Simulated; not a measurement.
# Ca4C6Li2H2, PBE: a self-consistent calculation at fixed positions

Program: an electronic-structure code (development build), plane waves with its own PAW datasets. The cell is strained, with displaced atoms. It was generated, and needn't be a real material.

## Input

Lengths are in Å, energies in eV and positions fractional. Keys for the starting density, mixing and convergence are left out.

```yaml
crystal:
  lattice:
    - [6.824733, -0.050732, 0.03743]
    - [-0.050732, 6.840743, -0.055464]
    - [0.02058, -0.030495, 3.747511]
  atoms:
    - { symbol: Ca, position: [0.168252, 0.691472, 0.489198] }
    - { symbol: Ca, position: [0.316944, 0.18602, 0.516792] }
    - { symbol: Ca, position: [0.814479, 0.322273, 0.499396] }
    - { symbol: Ca, position: [0.682436, 0.813921, 0.500159] }
    - { symbol: C, position: [0.633201, 0.137639, 0.992612] }
    - { symbol: C, position: [0.872644, 0.655019, 0.992454] }
    - { symbol: C, position: [0.369485, 0.863167, 0.990807] }
    - { symbol: C, position: [0.14289, 0.366291, 0.008425] }
    - { symbol: C, position: [0.995032, 0.495604, 0.014822] }
    - { symbol: C, position: [0.505241, 0.010392, 0.011806] }
    - { symbol: Li, position: [0.010334, 0.993413, 0.012339] }
    - { symbol: Li, position: [0.493182, 0.492413, 0.989365] }
    - { symbol: H, position: [0.017556, 0.990209, 0.469282] }
    - { symbol: H, position: [0.50211, 0.500995, 0.543264] }
kpoints:
  mp_grid: { grid: [3, 3, 5], shift: [0.0, 0.0, 0.0] }
magnetization:
  spin_polarized: false
scf:
  occupations: { method: fermi_dirac }
  lower_state_search: "off"
hamiltonian:
  pseudopotentials: { kind: paw }
  xc: pbe
basis:
  ecutwfc: 420
```

## Result

- Free energy: -9217.0505 eV per cell, -658.3607 eV per atom (its zero depends on the PAW datasets)
- Energy extrapolated to zero smearing: -9217.0503 eV per cell
- Valence electrons: 72
- k-points at the start of the run: 23
- Spin: not polarised

Electrons near each atom are the smooth valence density's integral over a sphere (radii in Å: Ca 1.40, C 1.06, Li 1.40, H 0.66). The spheres may overlap, only waves up to 11 Å⁻¹ are summed, and the values aren't ionic charges.

| Atom | Electrons |
|---|---|
| Ca 1 | 8.58 |
| Ca 2 | 8.57 |
| Ca 3 | 8.56 |
| Ca 4 | 8.55 |
| C 5 | 4.38 |
| C 6 | 4.03 |
| C 7 | 4.06 |
| C 8 | 4.08 |
| C 9 | 4.56 |
| C 10 | 4.88 |
| Li 11 | 2.86 |
| Li 12 | 2.86 |
| H 13 | 0.67 |
| H 14 | 0.67 |

Long-wave Fourier components of the smooth valence density, as its integral over the cell times exp(-iG·r), in electrons:

| h k l | d, Å | Re | Im |
|---|---|---|---|
| 0 1 0 | 6.840 | 0.14 | 0.37 |
| 1 0 0 | 6.824 | 0.42 | 0.02 |
| 1 -1 0 | 4.867 | -10.2 | -1.99 |
| 1 1 0 | 4.796 | -11.0 | 1.02 |
| 0 0 1 | 3.747 | -6.46 | 0.11 |
| 0 2 0 | 3.420 | -8.79 | 1.18 |
| 2 0 0 | 3.412 | -6.42 | -1.10 |
| 0 1 -1 | 3.309 | -0.40 | -0.34 |
| 1 0 1 | 3.300 | -0.51 | -1.81 |
| 1 0 -1 | 3.270 | -0.57 | 1.00 |
| 0 1 1 | 3.264 | 1.03 | -0.36 |
| 1 -2 0 | 3.075 | 7.18 | -0.47 |
| 2 -1 0 | 3.071 | -8.58 | -1.79 |
| 1 2 0 | 3.039 | -8.12 | 0.15 |

This state isn't known to be the ground state.
